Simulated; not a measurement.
# CNH5, r2SCAN: a self-consistent calculation at fixed positions

Program: an electronic-structure code (development build), plane waves with its own PAW datasets. The system is an isolated atom, molecule or cluster in a periodic box.

## Input

Lengths are in Å, energies in eV and positions fractional. Keys for the starting density, mixing and convergence are left out.

```yaml
crystal:
  lattice:
    - [13.248835, 0.0, 0.0]
    - [0.0, 12.816783, 0.0]
    - [0.0, 0.0, 12.026389]
  atoms:
    - { symbol: C, position: [0.517000294, 0.553624872, 0.505310639] }
    - { symbol: "N", position: [0.477199957, 0.439761309, 0.48096599] }
    - { symbol: H, position: [0.606654245, 0.551202054, 0.502461312] }
    - { symbol: H, position: [0.500510716, 0.593394624, 0.433328136] }
    - { symbol: H, position: [0.494183165, 0.592209365, 0.566671864] }
    - { symbol: H, position: [0.47222814, 0.406605376, 0.563260481] }
    - { symbol: H, position: [0.393345755, 0.464209801, 0.484726228] }
kpoints:
  mp_grid: { grid: [1, 1, 1], shift: [0.0, 0.0, 0.0] }
magnetization:
  spin_polarized: false
scf:
  occupations: { method: fermi_dirac }
  lower_state_search: "off"
hamiltonian:
  pseudopotentials: { kind: paw }
  xc: r2scan
basis:
  ecutwfc: 500
```

## Result

- Free energy: -715.8121 eV per cell, -102.2589 eV per atom (its zero depends on the PAW datasets)
- Energy extrapolated to zero smearing: -715.8121 eV per cell
- Valence electrons: 14
- k-points at the start of the run: 1
- Spin: not polarised

Electrons near each atom are the smooth valence density's integral over a sphere (radii in Å: C 1.06, N 1.02, H 0.66). The spheres may overlap, only waves up to 11 Å⁻¹ are summed, and the values aren't ionic charges.

| Atom | Electrons |
|---|---|
| C 1 | 4.67 |
| N 2 | 5.13 |
| H 3 | 0.78 |
| H 4 | 0.97 |
| H 5 | 1.10 |
| H 6 | 0.88 |
| H 7 | 0.77 |

Long-wave Fourier components of the smooth valence density, as its integral over the cell times exp(-iG·r), in electrons:

| h k l | d, Å | Re | Im |
|---|---|---|---|
| 1 0 0 | 13.249 | -13.2 | -0.42 |
| 0 1 0 | 12.817 | -12.5 | 0.01 |
| 0 0 1 | 12.026 | -13.3 | -0.28 |
| 1 1 0 | 9.212 | 11.0 | 0.37 |
| 1 -1 0 | 9.212 | 12.5 | 0.37 |
| 1 0 1 | 8.905 | 12.4 | 0.65 |
| 1 0 -1 | 8.905 | 12.6 | 0.12 |
| 0 1 1 | 8.770 | 11.8 | 0.29 |
| 0 1 -1 | 8.770 | 12.1 | -0.25 |
| 1 1 1 | 7.313 | -10.2 | -0.61 |
| 1 1 -1 | 7.313 | -10.7 | -0.14 |
| 1 -1 1 | 7.313 | -12.0 | -0.59 |
| 1 -1 -1 | 7.313 | -11.9 | -0.05 |
| 2 0 0 | 6.624 | 11.1 | 0.81 |

This state isn't known to be the ground state.
